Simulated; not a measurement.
# Be17O18, LDA +U: a self-consistent calculation at fixed positions

Program: an electronic-structure code (development build), plane waves with its own PAW datasets. The cell is a crystal's, with a point defect. It was generated, and needn't be a real material.

## Input

Lengths are in Å, energies in eV and positions fractional. Keys for the starting density, mixing and convergence are left out.

```yaml
crystal:
  lattice:
    - [8.21391479, 0.0, 0.0]
    - [-4.1069574, 7.11345888, 0.0]
    - [0.0, 0.0, 4.42182413]
  atoms:
    - { symbol: Be, position: [0.111111111, 0.222222222, 0.0] }
    - { symbol: Be, position: [0.111111111, 0.555555556, 0.0] }
    - { symbol: Be, position: [0.444444444, 0.888888889, 0.0] }
    - { symbol: Be, position: [0.444444444, 0.222222222, 0.0] }
    - { symbol: Be, position: [0.444444444, 0.555555556, 0.0] }
    - { symbol: Be, position: [0.777777778, 0.888888889, 0.0] }
    - { symbol: Be, position: [0.777777778, 0.222222222, 0.0] }
    - { symbol: Be, position: [0.777777778, 0.555555556, 0.0] }
    - { symbol: Be, position: [0.222222222, 0.777777778, 0.5] }
    - { symbol: Be, position: [0.222222222, 0.111111111, 0.5] }
    - { symbol: Be, position: [0.222222222, 0.444444444, 0.5] }
    - { symbol: Be, position: [0.555555556, 0.777777778, 0.5] }
    - { symbol: Be, position: [0.555555556, 0.111111111, 0.5] }
    - { symbol: Be, position: [0.555555556, 0.444444444, 0.5] }
    - { symbol: Be, position: [0.888888889, 0.777777778, 0.5] }
    - { symbol: Be, position: [0.888888889, 0.111111111, 0.5] }
    - { symbol: Be, position: [0.888888889, 0.444444444, 0.5] }
    - { symbol: O, position: [0.111111111, 0.888888889, 0.399202206] }
    - { symbol: O, position: [0.111111111, 0.222222222, 0.379] }
    - { symbol: O, position: [0.111111111, 0.555555556, 0.379] }
    - { symbol: O, position: [0.444444444, 0.888888889, 0.379] }
    - { symbol: O, position: [0.444444444, 0.222222222, 0.379] }
    - { symbol: O, position: [0.444444444, 0.555555556, 0.379] }
    - { symbol: O, position: [0.777777778, 0.888888889, 0.379] }
    - { symbol: O, position: [0.777777778, 0.222222222, 0.379] }
    - { symbol: O, position: [0.777777778, 0.555555556, 0.379] }
    - { symbol: O, position: [0.228169764, 0.771830236, 0.872523127], spin: 1.0 }
    - { symbol: O, position: [0.228169764, 0.123006195, 0.872523127] }
    - { symbol: O, position: [0.222222222, 0.444444444, 0.879] }
    - { symbol: O, position: [0.555555556, 0.777777778, 0.879] }
    - { symbol: O, position: [0.555555556, 0.111111111, 0.879] }
    - { symbol: O, position: [0.555555556, 0.444444444, 0.879] }
    - { symbol: O, position: [0.876993805, 0.771830236, 0.872523127] }
    - { symbol: O, position: [0.888888889, 0.111111111, 0.879] }
    - { symbol: O, position: [0.888888889, 0.444444444, 0.879] }
kpoints:
  mp_grid: { grid: [3, 3, 4], shift: [0.0, 0.0, 0.0] }
magnetization:
  spin_polarized: true
scf:
  occupations: { method: fermi_dirac }
hamiltonian:
  pseudopotentials: { kind: paw }
  xc: lda
  hubbard:
    projectors: all-electron-ortho-atomic
    sites: [{ species: O, l: p, u_eff: 8.68 }]
basis:
  ecutwfc: 420
total_charge: -1
```

## Result

- Free energy: -11506.5613 eV per cell, -328.7589 eV per atom (its zero depends on the PAW datasets)
- Energy extrapolated to zero smearing: -11506.5613 eV per cell
- Valence electrons: 143
- k-points at the start of the run: 14
- Spin: collinear
- Total spin moment of the cell: about 1.0 μB

Electrons near each atom are the smooth valence density's integral over a sphere (radii in Å: Be 1.31, O 0.95). The spheres may overlap, only waves up to 11 Å⁻¹ are summed, and the values aren't ionic charges. The spin moments are the program's own, from other spheres that don't overlap.

| Atom | Electrons | Spin moment, μB |
|---|---|---|
| Be 1 | 4.21 | 0.00 |
| Be 2 | 4.21 | 0.00 |
| Be 3 | 4.21 | 0.00 |
| Be 4 | 4.21 | 0.00 |
| Be 5 | 4.10 | 0.00 |
| Be 6 | 4.21 | 0.00 |
| Be 7 | 4.12 | 0.00 |
| Be 8 | 4.21 | 0.00 |
| Be 9 | 4.23 | 0.00 |
| Be 10 | 4.23 | 0.00 |
| Be 11 | 4.10 | 0.00 |
| Be 12 | 4.10 | 0.00 |
| Be 13 | 4.11 | 0.00 |
| Be 14 | 4.10 | 0.00 |
| Be 15 | 4.23 | 0.00 |
| Be 16 | 4.11 | 0.00 |
| Be 17 | 4.11 | 0.00 |
| O 18 | 5.59 | 0.69 |
| O 19 | 5.97 | 0.00 |
| O 20 | 5.97 | 0.00 |
| O 21 | 5.97 | 0.00 |
| O 22 | 5.97 | 0.00 |
| O 23 | 5.97 | 0.00 |
| O 24 | 5.97 | 0.00 |
| O 25 | 5.97 | 0.00 |
| O 26 | 5.97 | 0.00 |
| O 27 | 5.91 | 0.02 |
| O 28 | 5.91 | 0.02 |
| O 29 | 5.97 | 0.00 |
| O 30 | 5.97 | 0.00 |
| O 31 | 5.97 | 0.00 |
| O 32 | 5.97 | 0.00 |
| O 33 | 5.91 | 0.02 |
| O 34 | 5.97 | 0.00 |
| O 35 | 5.97 | 0.00 |

Long-wave Fourier components of the smooth valence density, as its integral over the cell times exp(-iG·r), in electrons:

| h k l | d, Å | Re | Im |
|---|---|---|---|
| 1 -1 0 | 7.114 | -0.07 | 2.21 |
| 0 1 0 | 7.114 | -1.88 | -1.16 |
| 1 0 0 | 7.114 | -1.88 | 1.16 |
| 0 0 1 | 4.422 | -1.34 | 1.45 |
| 1 -2 0 | 4.107 | 1.08 | 1.87 |
| 2 -1 0 | 4.107 | 1.08 | 1.87 |
| 1 1 0 | 4.107 | -2.16 | 0.00 |
| 1 -1 1 | 3.755 | 0.38 | 1.87 |
| 1 -1 -1 | 3.755 | -0.62 | 1.18 |
| 0 1 1 | 3.755 | -1.81 | -0.60 |
| 0 1 -1 | 3.755 | -0.71 | -1.13 |
| 1 0 1 | 3.755 | -0.71 | 1.13 |
| 1 0 -1 | 3.755 | -1.81 | 0.60 |
| 2 -2 0 | 3.557 | 2.18 | -0.27 |

This state isn't known to be the ground state.
